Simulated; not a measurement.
# Pt3Y, a composed functional: a self-consistent calculation at fixed positions

Program: an electronic-structure code (development build), plane waves with its own PAW datasets. The cell is strained, with displaced atoms. It was generated, and needn't be a real material.

## Input

Lengths are in Å, energies in eV and positions fractional. Keys for the starting density, mixing and convergence are left out.

```yaml
crystal:
  lattice:
    - [4.096663, -0.041152, -0.00196]
    - [-0.041152, 4.090605, -0.039492]
    - [-0.00196, -0.039492, 4.045845]
  atoms:
    - { symbol: Pt, position: [0.00176, 0.46511, 0.59852] }
    - { symbol: Pt, position: [0.515422, 0.997298, 0.495362] }
    - { symbol: Pt, position: [0.472684, 0.520095, 0.972505] }
    - { symbol: "Y", position: [0.942481, 0.03818, 0.025289] }
kpoints:
  mp_grid: { grid: [3, 3, 3], shift: [0, 0, 0] }
magnetization:
  spin_polarized: false
scf:
  occupations: { method: fermi_dirac }
hamiltonian:
  pseudopotentials: { kind: paw }
  xc:
    exchange: pbe
    correlation: pbe
    exx: [{ coeff: 0.234, omega: 0.546 }, { coeff: 0.05 }]
basis:
  ecutwfc: 420
```

## Result

The hybrid ran on the mesh above. Its free energy and density were then corrected to a 5×5×5 mesh, by adding the change that a PBE run showed between the two meshes.

- Free energy: -41427.0114 eV per cell, -10356.7528 eV per atom (its zero depends on the PAW datasets)
- Valence electrons: 65
- k-points at the start of the run: 14
- Spin: not polarised

Electrons near each atom are the smooth valence density's integral over a sphere (radii in Å: Pt 1.40, Y 1.40). The spheres may overlap, only waves up to 11 Å⁻¹ are summed, and the values aren't ionic charges.

| Atom | Electrons |
|---|---|
| Pt 1 | 17.28 |
| Pt 2 | 17.11 |
| Pt 3 | 17.21 |
| Y 4 | 9.33 |

Long-wave Fourier components of the smooth valence density, as its integral over the cell times exp(-iG·r), in electrons:

| h k l | d, Å | Re | Im |
|---|---|---|---|
| 1 0 0 | 4.096 | -6.69 | 1.40 |
| 0 1 0 | 4.089 | -6.25 | -2.74 |
| 0 0 1 | 4.045 | -4.25 | 8.65 |
| 1 -1 0 | 2.924 | -6.54 | 9.71 |
| 0 1 -1 | 2.904 | -8.56 | 10.7 |
| 1 0 -1 | 2.880 | -4.31 | -4.86 |
| 1 0 1 | 2.876 | -2.94 | 2.99 |
| 1 1 0 | 2.865 | -5.23 | -0.24 |
| 0 1 1 | 2.848 | -6.57 | -6.92 |
| 1 -1 1 | 2.384 | 24.8 | -1.58 |
| 1 -1 -1 | 2.355 | 26.7 | 5.57 |
| 1 1 -1 | 2.354 | 25.4 | 5.15 |
| 1 1 1 | 2.322 | 27.1 | -2.05 |
| 2 0 0 | 2.048 | 21.7 | 2.74 |

This state isn't known to be the ground state.
